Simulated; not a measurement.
# Bi2Li2F8, r2SCAN: a self-consistent calculation at fixed positions

Program: an electronic-structure code (development build), plane waves with its own PAW datasets. The cell is a slab in vacuum. It was generated, and needn't be a real material.

## Input

Lengths are in Å, energies in eV and positions fractional. Keys for the starting density, mixing and convergence are left out.

```yaml
crystal:
  lattice:
    - [5.366413, 0.0, 0.0]
    - [0.035503, 5.305943, 0.0]
    - [0.0, 0.0, 22.30514311]
  atoms:
    - { symbol: Bi, position: [0.30295, 0.299118, 0.52024158] }
    - { symbol: Bi, position: [0.790895, 0.278421, 0.39177796] }
    - { symbol: Li, position: [0.790421, 0.799028, 0.51846421] }
    - { symbol: Li, position: [0.298323, 0.792893, 0.3932618] }
    - { symbol: F, position: [0.433098, 0.518953, 0.43133567] }
    - { symbol: F, position: [0.50965, 0.651044, 0.5584968] }
    - { symbol: F, position: [0.140776, 0.065875, 0.43039837] }
    - { symbol: F, position: [0.059927, 0.956225, 0.56039009] }
    - { symbol: F, position: [0.638831, 0.080792, 0.47952409] }
    - { symbol: F, position: [0.063626, 0.460134, 0.60822204] }
    - { symbol: F, position: [0.957313, 0.524714, 0.4781032] }
    - { symbol: F, position: [0.521675, 0.154622, 0.60590498] }
kpoints:
  mp_grid: { grid: [4, 4, 1], shift: [0.0, 0.0, 0.0] }
magnetization:
  spin_polarized: false
scf:
  occupations: { method: fermi_dirac }
hamiltonian:
  pseudopotentials: { kind: paw }
  xc: r2scan
basis:
  ecutwfc: 500
efield:
  axis: 3
  dipole_correction: true
```

## Result

- Free energy: -31708.7371 eV per cell, -2642.3948 eV per atom (its zero depends on the PAW datasets)
- Energy extrapolated to zero smearing: -31708.5387 eV per cell
- Valence electrons: 92
- k-points at the start of the run: 10
- Spin: not polarised

Electrons near each atom are the smooth valence density's integral over a sphere (radii in Å: Bi 1.40, Li 1.40, F 0.96). The spheres may overlap, only waves up to 11 Å⁻¹ are summed, and the values aren't ionic charges.

| Atom | Electrons |
|---|---|
| Bi 1 | 12.39 |
| Bi 2 | 12.47 |
| Li 3 | 3.57 |
| Li 4 | 3.17 |
| F 5 | 6.71 |
| F 6 | 6.62 |
| F 7 | 6.71 |
| F 8 | 6.60 |
| F 9 | 6.70 |
| F 10 | 6.44 |
| F 11 | 6.68 |
| F 12 | 6.48 |

Long-wave Fourier components of the smooth valence density, as the integral over the cell of the density times exp(-iG·r), in electrons:

| h k l | d, Å | Re | Im |
|---|---|---|---|
| 0 0 1 | 22.305 | -81.7 | -2.54 |
| 0 0 2 | 11.153 | 55.3 | 3.40 |
| 0 0 3 | 7.435 | -23.5 | -2.24 |
| 0 0 4 | 5.576 | -2.31 | 0.09 |
| 1 0 0 | 5.366 | -1.51 | -4.13 |
| 0 1 0 | 5.306 | -5.61 | -21.6 |
| 1 0 1 | 5.217 | 8.04 | 3.21 |
| 1 0 -1 | 5.217 | -4.44 | 6.66 |
| 0 1 1 | 5.162 | 0.83 | 18.3 |
| 0 1 -1 | 5.162 | 8.66 | 17.9 |
| 1 0 2 | 4.836 | -11.9 | -3.72 |
| 1 0 -2 | 4.836 | 7.05 | -9.28 |
| 0 1 2 | 4.791 | 3.80 | -9.89 |
| 0 1 -2 | 4.791 | -9.05 | -8.81 |

This state isn't known to be the ground state.
